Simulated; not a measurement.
# Sr6Ga2N6, PBE: a self-consistent calculation at fixed positions

Program: an electronic-structure code (development build), plane waves with its own PAW datasets. The cell is strained, with displaced atoms. It was generated, and needn't be a real material.

## Input

Lengths are in Å, energies in eV and positions fractional. Keys for the starting density, mixing and convergence are left out.

```yaml
crystal:
  lattice:
    - [7.458901, 0.081527, 0.317609]
    - [-3.658846, 6.421216, -0.311007]
    - [0.226565, -0.125369, 5.277816]
  atoms:
    - { symbol: Sr, position: [0.348275, 0.285007, 0.237329] }
    - { symbol: Sr, position: [0.081944, 0.359934, 0.754295] }
    - { symbol: Sr, position: [0.704752, 0.074827, 0.277472] }
    - { symbol: Sr, position: [0.660925, 0.729145, 0.747016] }
    - { symbol: Sr, position: [0.931797, 0.634879, 0.247831] }
    - { symbol: Sr, position: [0.294945, 0.927822, 0.73376] }
    - { symbol: Ga, position: [0.326625, 0.653467, 0.248535] }
    - { symbol: Ga, position: [0.673468, 0.338874, 0.744894] }
    - { symbol: "N", position: [0.088028, 0.392499, 0.228347] }
    - { symbol: "N", position: [0.682725, 0.074696, 0.742637] }
    - { symbol: "N", position: [0.600592, 0.690794, 0.264558] }
    - { symbol: "N", position: [0.915576, 0.604458, 0.746594] }
    - { symbol: "N", position: [0.318653, 0.898986, 0.254879] }
    - { symbol: "N", position: [0.39671, 0.307848, 0.729885] }
kpoints:
  mp_grid: { grid: [3, 3, 4], shift: [0.5, 0.5, 0.0] }
magnetization:
  spin_polarized: false
scf:
  occupations: { method: fermi_dirac }
  lower_state_search: "off"
hamiltonian:
  pseudopotentials: { kind: paw }
  xc: pbe
basis:
  ecutwfc: 420
```

## Result

- Free energy: -31142.9538 eV per cell, -2224.4967 eV per atom (its zero depends on the PAW datasets)
- Energy extrapolated to zero smearing: -31142.9527 eV per cell
- Valence electrons: 116
- k-points at the start of the run: 19
- Spin: not polarised

Electrons near each atom are the smooth valence density's integral over a sphere (radii in Å: Sr 1.40, Ga 1.40, N 1.02). The spheres may overlap, only waves up to 11 Å⁻¹ are summed, and the values aren't ionic charges.

| Atom | Electrons |
|---|---|
| Sr 1 | 8.21 |
| Sr 2 | 8.19 |
| Sr 3 | 8.24 |
| Sr 4 | 8.20 |
| Sr 5 | 8.18 |
| Sr 6 | 8.21 |
| Ga 7 | 13.09 |
| Ga 8 | 12.74 |
| N 9 | 4.83 |
| N 10 | 4.77 |
| N 11 | 4.75 |
| N 12 | 4.79 |
| N 13 | 4.83 |
| N 14 | 4.74 |

Long-wave Fourier components of the smooth valence density, as the integral over the cell of the density times exp(-iG·r), in electrons:

| h k l | d, Å | Re | Im |
|---|---|---|---|
| 1 0 0 | 6.515 | -13.5 | -0.49 |
| 0 1 0 | 6.455 | -14.7 | 0.12 |
| 1 -1 0 | 6.376 | -14.6 | 1.44 |
| 0 0 1 | 5.259 | -2.38 | 0.08 |
| 1 -1 1 | 4.267 | 19.0 | 1.11 |
| 1 0 1 | 4.198 | -16.6 | -1.48 |
| 0 1 -1 | 4.178 | -18.4 | -1.96 |
| 1 0 -1 | 3.994 | 20.2 | -1.87 |
| 0 1 1 | 3.983 | 14.2 | 1.17 |
| 1 -1 -1 | 3.875 | -16.8 | 0.06 |
| 1 1 0 | 3.766 | -7.21 | 1.42 |
| 2 -1 0 | 3.718 | -1.76 | -0.70 |
| 1 -2 0 | 3.685 | -4.52 | 1.00 |
| 2 0 0 | 3.257 | -16.6 | -0.32 |

This state isn't known to be the ground state.
